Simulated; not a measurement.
# SnCoS4Ag2, PBE +U with spin-orbit coupling: a self-consistent calculation at fixed positions

Program: an electronic-structure code (development build), plane waves with its own PAW datasets. The cell is a known structure type with other elements put in, then strained and with its atoms displaced. It was generated, and needn't be a real material.

## Input

Lengths are in Å, energies in eV and positions fractional. Keys for the starting density, mixing and convergence are left out.

```yaml
crystal:
  lattice:
    - [-0.070037, 5.651657, -0.05208]
    - [5.696562, -0.070037, 0.007434]
    - [2.80583, 2.84288, -5.745358]
  atoms:
    - { symbol: Sn, position: [0.436928, 0.396853, 0.059113] }
    - { symbol: Co, position: [0.068311, 0.024726, 0.971376], spin: 3, spin_axis: [0.24866, -0.48599, 0.83784] }
    - { symbol: S, position: [0.344757, 0.348261, 0.709619] }
    - { symbol: S, position: [0.626078, 0.101378, 0.273863] }
    - { symbol: S, position: [0.962026, 0.933181, 0.736743] }
    - { symbol: S, position: [0.109291, 0.580559, 0.292967] }
    - { symbol: Ag, position: [0.776926, 0.257233, 0.45848] }
    - { symbol: Ag, position: [0.268466, 0.727097, 0.477981] }
kpoints:
  mp_grid: { grid: [4, 4, 3], shift: [0.0, 0.5, 0.0] }
magnetization:
  noncollinear: true
  spin_orbit: true
scf:
  occupations: { method: cold, width: 0.0456 }
hamiltonian:
  pseudopotentials: { kind: paw_fr }
  xc: pbe
  hubbard:
    projectors: all-electron-ortho-atomic
    sites: [{ species: Co, l: d, u_eff: 1.99 }]
basis:
  ecutwfc: 420
```

## Result

- Free energy: -29944.1094 eV per cell, -3743.0137 eV per atom (its zero depends on the PAW datasets)
- Energy extrapolated to zero smearing: -29944.1093 eV per cell
- Valence electrons: 93
- k-points at the start of the run: 48
- Spin: spinor wavefunctions
- Total spin moment of the cell: about (1.7, 1.5, 1.7) μB

Electrons near each atom are the smooth valence density's integral over a sphere (radii in Å: Sn 1.40, Co 1.39, S 1.32, Ag 1.40). The spheres may overlap, only waves up to 11 Å⁻¹ are summed, and the values aren't ionic charges. The spin moments are the program's own, under a smooth weight round each atom that overlaps its neighbours', so an atom can show some of a neighbour's spin and they needn't add up to the total.

| Atom | Electrons | Spin moment (x, y, z), μB |
|---|---|---|
| Sn 1 | 12.16 | 0.01, 0.01, 0.01 |
| Co 2 | 16.62 | 1.25, 1.08, 1.23 |
| S 3 | 5.58 | 0.08, 0.08, 0.08 |
| S 4 | 5.55 | 0.03, 0.03, 0.03 |
| S 5 | 5.25 | 0.09, 0.08, 0.09 |
| S 6 | 5.66 | 0.03, 0.02, 0.02 |
| Ag 7 | 18.44 | 0.03, 0.03, 0.03 |
| Ag 8 | 18.38 | 0.03, 0.03, 0.03 |

Eigenvalues of the Hubbard occupation matrices (spin and orbital together):

- Co 2 3d: 0.18 0.24 0.41 0.93 0.94 0.95 0.98 0.99 0.99 0.99

Long-wave Fourier components of the smooth valence density, as its integral over the cell times exp(-iG·r), in electrons:

| h k l | d, Å | Re | Im |
|---|---|---|---|
| 0 0 1 | 5.722 | -10.4 | -7.92 |
| 0 1 0 | 5.103 | 4.13 | -11.5 |
| 1 0 1 | 5.103 | 7.36 | -0.99 |
| 0 1 1 | 5.094 | 7.35 | 0.08 |
| 1 0 0 | 5.030 | 6.48 | -12.9 |
| 1 -1 0 | 4.061 | -6.09 | 0.09 |
| 1 1 1 | 3.962 | -6.97 | -1.49 |
| 1 -1 1 | 3.335 | 48.7 | 5.74 |
| 1 -1 -1 | 3.289 | 43.8 | -26.8 |
| 1 1 2 | 3.275 | 45.7 | -2.39 |
| 1 1 0 | 3.241 | 41.1 | 8.03 |
| 1 0 2 | 3.189 | 0.48 | 3.26 |
| 0 1 -1 | 3.173 | 11.5 | -12.9 |
| 0 1 2 | 3.166 | 2.58 | 4.82 |

This state isn't known to be the ground state.
